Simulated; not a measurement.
# Fe2As, PBE with spin-orbit coupling: a self-consistent calculation at fixed positions

Program: an electronic-structure code (development build), plane waves with its own PAW datasets. The cell is a known structure type with other elements put in, at an estimated volume. It was generated, and needn't be a real material.

## Input

Lengths are in Å, energies in eV and positions fractional. Keys for the starting density, mixing and convergence are left out.

```yaml
crystal:
  lattice:
    - [0.0, 2.75631, 2.75631]
    - [2.75631, 0.0, 2.75631]
    - [2.75631, 2.75631, 0.0]
  atoms:
    - { symbol: Fe, position: [0.25, 0.25, 0.25], spin: 4, spin_axis: [0.70711, 0.70711, 0.0] }
    - { symbol: Fe, position: [0.75, 0.75, 0.75], spin: 4, spin_axis: [0.70711, 0.70711, 0.0] }
    - { symbol: As, position: [0.0, 0.0, 0.0] }
kpoints:
  mp_grid: { grid: [6, 6, 6], shift: [0.0, 0.0, 0.0] }
magnetization:
  noncollinear: true
  spin_orbit: true
scf:
  occupations: { method: cold, width: 0.1651 }
hamiltonian:
  pseudopotentials: { kind: paw_fr }
  xc: pbe
basis:
  ecutwfc: 420
```

## Result

- Free energy: -13817.2232 eV per cell, -4605.7411 eV per atom (its zero depends on the PAW datasets)
- Energy extrapolated to zero smearing: -13817.2240 eV per cell
- Valence electrons: 47
- k-points at the start of the run: 46
- Spin: spinor wavefunctions
- Total spin moment of the cell: about (1.8, 1.8, 0.0) μB

Electrons near each atom are the smooth valence density's integral over a sphere (radii in Å: Fe 1.40, As 1.40). The spheres may overlap, only waves up to 11 Å⁻¹ are summed, and the values aren't ionic charges. The spin moments are the program's own, under a smooth weight round each atom that overlaps its neighbours', so an atom can show some of a neighbour's spin and they needn't add up to the total.

| Atom | Electrons | Spin moment (x, y, z), μB |
|---|---|---|
| Fe 1 | 15.90 | 0.88, 0.88, 0.00 |
| Fe 2 | 15.90 | 0.88, 0.88, 0.00 |
| As 3 | 14.75 | 0.00, 0.00, 0.00 |

Long-wave Fourier components of the smooth valence density, as the integral over the cell of the density times exp(-iG·r), in electrons:

| h k l | d, Å | Re | Im |
|---|---|---|---|
| 0 1 0 | 3.183 | 10.4 | 0.00 |
| 1 0 0 | 3.183 | 10.4 | 0.00 |
| 0 0 1 | 3.183 | 10.4 | 0.00 |
| 1 1 1 | 3.183 | 10.4 | 0.00 |
| 0 1 1 | 2.756 | -12.3 | 0.00 |
| 1 0 1 | 2.756 | -12.3 | 0.00 |
| 1 1 0 | 2.756 | -12.3 | 0.00 |
| 0 1 -1 | 1.949 | 23.3 | 0.00 |
| 1 0 -1 | 1.949 | 23.3 | 0.00 |
| 1 1 2 | 1.949 | 23.3 | 0.00 |
| 1 2 1 | 1.949 | 23.3 | 0.00 |
| 1 -1 0 | 1.949 | 23.3 | 0.00 |
| 2 1 1 | 1.949 | 23.3 | 0.00 |
| 0 1 2 | 1.662 | 5.73 | 0.00 |

This state isn't known to be the ground state.
